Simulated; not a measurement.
# O6W2, PBE +U: a self-consistent calculation at fixed positions

Program: an electronic-structure code (development build), plane waves with its own PAW datasets. The cell is strained, with displaced atoms. It was generated, and needn't be a real material.

## Input

Lengths are in Å, energies in eV and positions fractional. Keys for the starting density, mixing and convergence are left out.

```yaml
crystal:
  lattice:
    - [5.66243575, 0.01836592, -0.00716689]
    - [0.01836592, 5.63259904, -0.02567957]
    - [-0.00482907, -0.01730299, 3.80947793]
  atoms:
    - { symbol: O, position: [0.26335549, 0.2688148, 0.47768934] }
    - { symbol: O, position: [0.73787735, 0.71975066, 0.53807632] }
    - { symbol: W, position: [0.2417949, 0.23294326, 0.91107147] }
    - { symbol: W, position: [0.75740731, 0.74475412, 0.05072169] }
    - { symbol: O, position: [0.00434415, 0.02017784, 0.01385677] }
    - { symbol: O, position: [0.52099684, 0.01926594, 0.97417306] }
    - { symbol: O, position: [0.49915053, 0.51226507, 0.99529093] }
    - { symbol: O, position: [0.98987128, 0.48582863, 0.99152643] }
kpoints:
  mp_grid: { grid: [3, 3, 5], shift: [0.0, 0.0, 0.5] }
magnetization:
  spin_polarized: true
  magnetic_field: -82.1
scf:
  occupations: { method: gaussian, width: 0.2748 }
hamiltonian:
  pseudopotentials: { kind: paw }
  xc: pbe
  hubbard:
    projectors: all-electron-ortho-atomic
    sites: [{ species: W, l: d, u_eff: 2.94 }]
basis:
  ecutwfc: 420
```

## Result

- Free energy: -24167.9741 eV per cell, -3020.9968 eV per atom (its zero depends on the PAW datasets)
- Energy extrapolated to zero smearing: -24167.9729 eV per cell
- Valence electrons: 64
- k-points at the start of the run: 23
- Spin: collinear, with every site's spin moment under 0.01 μB

Electrons near each atom are the smooth valence density's integral over a sphere (radii in Å: O 0.95, W 1.40). The spheres may overlap, only waves up to 11 Å⁻¹ are summed, and the values aren't ionic charges.

| Atom | Electrons |
|---|---|
| O 1 | 5.91 |
| O 2 | 5.79 |
| W 3 | 13.39 |
| W 4 | 12.78 |
| O 5 | 5.74 |
| O 6 | 5.66 |
| O 7 | 5.62 |
| O 8 | 5.69 |

Long-wave Fourier components of the smooth valence density, as its integral over the cell times exp(-iG·r), in electrons:

| h k l | d, Å | Re | Im |
|---|---|---|---|
| 1 0 0 | 5.662 | 0.14 | 0.96 |
| 0 1 0 | 5.632 | -1.01 | -1.44 |
| 1 1 0 | 4.006 | -27.7 | -2.36 |
| 1 -1 0 | 3.980 | 28.0 | -0.52 |
| 0 0 1 | 3.809 | 25.9 | 3.22 |
| 0 1 -1 | 3.169 | -2.91 | -0.64 |
| 1 0 -1 | 3.164 | -3.01 | 2.48 |
| 1 0 1 | 3.157 | 5.88 | 0.57 |
| 0 1 1 | 3.142 | 6.32 | 0.06 |
| 2 0 0 | 2.831 | -4.59 | -0.82 |
| 0 2 0 | 2.816 | -4.34 | -4.53 |
| 1 1 -1 | 2.772 | -3.93 | 1.74 |
| 1 -1 1 | 2.759 | 3.34 | 1.12 |
| 1 1 1 | 2.749 | -2.43 | -4.07 |

This state isn't known to be the ground state.
